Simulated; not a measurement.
# Os2Ir6, a composed functional: a self-consistent calculation at fixed positions

Program: an electronic-structure code (development build), plane waves with its own PAW datasets. The cell is a known structure type with other elements put in, at an estimated volume. It was generated, and needn't be a real material.

## Input

Lengths are in Å, energies in eV and positions fractional. Keys for the starting density, mixing and convergence are left out.

```yaml
crystal:
  lattice:
    - [4.910155, 0.0, 0.0]
    - [0.0, 4.910155, 0.0]
    - [0.0, 0.0, 4.910155]
  atoms:
    - { symbol: Os, position: [0.0, 0.0, 0.0] }
    - { symbol: Os, position: [0.5, 0.5, 0.5] }
    - { symbol: Ir, position: [0.25, 0.0, 0.5] }
    - { symbol: Ir, position: [0.5, 0.75, 0.0] }
    - { symbol: Ir, position: [0.75, 0.0, 0.5] }
    - { symbol: Ir, position: [0.5, 0.25, 0.0] }
    - { symbol: Ir, position: [0.0, 0.5, 0.75] }
    - { symbol: Ir, position: [0.0, 0.5, 0.25] }
kpoints:
  mp_grid: { grid: [2, 2, 2], shift: [0, 0, 0] }
magnetization:
  spin_polarized: false
scf:
  occupations: { method: fermi_dirac }
hamiltonian:
  pseudopotentials: { kind: paw }
  xc:
    exchange: pbe
    correlation: pbe
    exx: { coeff: 0.357, omega: 0.127 }
basis:
  ecutwfc: 420
```

## Result

The hybrid ran on the mesh above. Its free energy and density were then corrected to a 4×4×4 mesh, by adding the change that a PBE run showed between the two meshes.

- Free energy: -94394.7012 eV per cell, -11799.3376 eV per atom (its zero depends on the PAW datasets)
- Valence electrons: 134
- k-points at the start of the run: 4
- Spin: not polarised

Electrons near each atom are the smooth valence density's integral over a sphere (radii in Å: Os 1.40, Ir 1.40). The spheres may overlap, only waves up to 11 Å⁻¹ are summed, and the values aren't ionic charges.

| Atom | Electrons |
|---|---|
| Os 1 | 14.91 |
| Os 2 | 14.91 |
| Ir 3 | 16.20 |
| Ir 4 | 16.20 |
| Ir 5 | 16.20 |
| Ir 6 | 16.20 |
| Ir 7 | 16.20 |
| Ir 8 | 16.20 |

Long-wave Fourier components of the smooth valence density, as its integral over the cell times exp(-iG·r), in electrons:

| h k l | d, Å | Re | Im |
|---|---|---|---|
| 0 1 1 | 3.472 | -1.84 | 0.00 |
| 0 1 -1 | 3.472 | -1.84 | 0.00 |
| 1 0 1 | 3.472 | -1.84 | 0.00 |
| 1 0 -1 | 3.472 | -1.84 | 0.00 |
| 1 1 0 | 3.472 | -1.84 | 0.00 |
| 1 -1 0 | 3.472 | -1.84 | 0.00 |
| 0 0 2 | 2.455 | 29.4 | 0.00 |
| 0 2 0 | 2.455 | 29.4 | 0.00 |
| 2 0 0 | 2.455 | 29.4 | 0.00 |
| 0 1 2 | 2.196 | 26.6 | 0.00 |
| 0 1 -2 | 2.196 | 26.6 | 0.00 |
| 0 2 1 | 2.196 | -26.6 | 0.00 |
| 0 2 -1 | 2.196 | -26.6 | 0.00 |
| 1 0 2 | 2.196 | -26.6 | 0.00 |

This state isn't known to be the ground state.
